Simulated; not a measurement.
# Ni2N2Br2, PBE with spin-orbit coupling: a self-consistent calculation at fixed positions

Program: an electronic-structure code (development build), plane waves with its own PAW datasets. The cell is a known structure type with other elements put in, at an estimated volume. It was generated, and needn't be a real material.

## Input

Lengths are in Å, energies in eV and positions fractional. Keys for the starting density, mixing and convergence are left out.

```yaml
crystal:
  lattice:
    - [3.96597, 0.0, 0.0]
    - [0.0, 3.450471, 0.0]
    - [0.0, 0.0, 8.383845]
  atoms:
    - { symbol: Ni, position: [0.0, 0.5, 0.095], spin: 2, spin_axis: [0.0, 0.0, 1.0] }
    - { symbol: Ni, position: [0.5, 0.0, 0.905], spin: 2, spin_axis: [0.0, 0.0, 1.0] }
    - { symbol: "N", position: [0.0, 0.0, 0.965] }
    - { symbol: "N", position: [0.5, 0.5, 0.035] }
    - { symbol: Br, position: [0.0, 0.0, 0.35] }
    - { symbol: Br, position: [0.5, 0.5, 0.65] }
kpoints:
  mp_grid: { grid: [5, 5, 2], shift: [0.5, 0.0, 0.5] }
magnetization:
  noncollinear: true
  spin_orbit: true
scf:
  occupations: { method: fermi_dirac }
hamiltonian:
  pseudopotentials: { kind: paw_fr }
  xc: pbe
basis:
  ecutwfc: 420
```

## Result

- Free energy: -18011.6560 eV per cell, -3001.9427 eV per atom (its zero depends on the PAW datasets)
- Energy extrapolated to zero smearing: -18011.5580 eV per cell
- Valence electrons: 60
- k-points at the start of the run: 9
- Spin: spinor wavefunctions, with every site's spin moment under 0.01 μB

Electrons near each atom are the smooth valence density's integral over a sphere (radii in Å: Ni 1.38, N 1.02, Br 1.40). The spheres may overlap, only waves up to 11 Å⁻¹ are summed, and the values aren't ionic charges.

| Atom | Electrons |
|---|---|
| Ni 1 | 17.64 |
| Ni 2 | 17.64 |
| N 3 | 4.57 |
| N 4 | 4.57 |
| Br 5 | 5.88 |
| Br 6 | 5.88 |

Long-wave Fourier components of the smooth valence density, as its integral over the cell times exp(-iG·r), in electrons:

| h k l | d, Å | Re | Im |
|---|---|---|---|
| 0 0 1 | 8.384 | 30.3 | 0.00 |
| 0 0 2 | 4.192 | 15.7 | 0.00 |
| 1 0 1 | 3.585 | 0.00 | -20.5 |
| 1 0 -1 | 3.585 | 0.00 | 20.5 |
| 0 1 1 | 3.191 | 0.00 | 12.0 |
| 0 1 -1 | 3.191 | 0.00 | -12.0 |
| 1 0 2 | 2.881 | 0.00 | -16.9 |
| 1 0 -2 | 2.881 | 0.00 | 16.9 |
| 0 0 3 | 2.795 | 4.10 | 0.00 |
| 0 1 2 | 2.664 | 0.00 | 30.3 |
| 0 1 -2 | 2.664 | 0.00 | -30.3 |
| 1 1 0 | 2.603 | -15.2 | 0.00 |
| 1 -1 0 | 2.603 | -15.2 | 0.00 |
| 1 1 1 | 2.486 | -16.9 | 0.00 |

This state isn't known to be the ground state.
